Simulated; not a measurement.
# CaCd3, a composed functional: a self-consistent calculation at fixed positions

Program: an electronic-structure code (development build), plane waves with its own PAW datasets. The cell is a known structure type with other elements put in, then strained and with its atoms displaced. It was generated, and needn't be a real material.

## Input

Lengths are in Å, energies in eV and positions fractional. Keys for the starting density, mixing and convergence are left out.

```yaml
crystal:
  lattice:
    - [4.640669, 0.003917, 0.003278]
    - [0.003917, 4.609292, -0.005191]
    - [0.003278, -0.005191, 4.609053]
  atoms:
    - { symbol: Ca, position: [0.992099, 0.995517, 0.009335] }
    - { symbol: Cd, position: [0.991813, 0.509157, 0.489286] }
    - { symbol: Cd, position: [0.499486, 0.007443, 0.499472] }
    - { symbol: Cd, position: [0.505467, 0.491592, 0.989485] }
kpoints:
  mp_grid: { grid: [4, 4, 4], shift: [0.0, 0.5, 0.5] }
magnetization:
  spin_polarized: false
scf:
  occupations: { method: cold, width: 0.0127 }
  lower_state_search: "off"
hamiltonian:
  pseudopotentials: { kind: paw }
  xc: { exchange: { slater: 0.9, pbe: 0.1 }, correlation: pbe }
basis:
  ecutwfc: 420
```

## Result

- Free energy: -26006.1090 eV per cell, -6501.5273 eV per atom (its zero depends on the PAW datasets)
- Energy extrapolated to zero smearing: -26006.1092 eV per cell
- Valence electrons: 70
- k-points at the start of the run: 32
- Spin: not polarised

Electrons near each atom are the smooth valence density's integral over a sphere (radii in Å: Ca 1.40, Cd 1.40). The spheres may overlap, only waves up to 11 Å⁻¹ are summed, and the values aren't ionic charges.

| Atom | Electrons |
|---|---|
| Ca 1 | 8.45 |
| Cd 2 | 18.69 |
| Cd 3 | 18.68 |
| Cd 4 | 18.68 |

Long-wave Fourier components of the smooth valence density, as its integral over the cell times exp(-iG·r), in electrons:

| h k l | d, Å | Re | Im |
|---|---|---|---|
| 1 0 0 | 4.641 | -9.27 | 1.76 |
| 0 1 0 | 4.609 | -9.20 | -0.49 |
| 0 0 1 | 4.609 | -9.23 | -0.53 |
| 1 1 0 | 3.273 | -8.24 | 1.43 |
| 1 0 1 | 3.272 | -8.13 | -2.09 |
| 1 0 -1 | 3.268 | -8.20 | 2.30 |
| 1 -1 0 | 3.268 | -8.19 | -3.36 |
| 0 1 -1 | 3.263 | -8.31 | -0.35 |
| 0 1 1 | 3.256 | -8.08 | -1.11 |
| 1 1 -1 | 2.669 | 41.7 | -1.40 |
| 1 -1 1 | 2.669 | 41.6 | 2.37 |
| 1 1 1 | 2.668 | 41.7 | 1.39 |
| 1 -1 -1 | 2.662 | 41.6 | -0.41 |
| 2 0 0 | 2.320 | 36.8 | 0.87 |

This state isn't known to be the ground state.
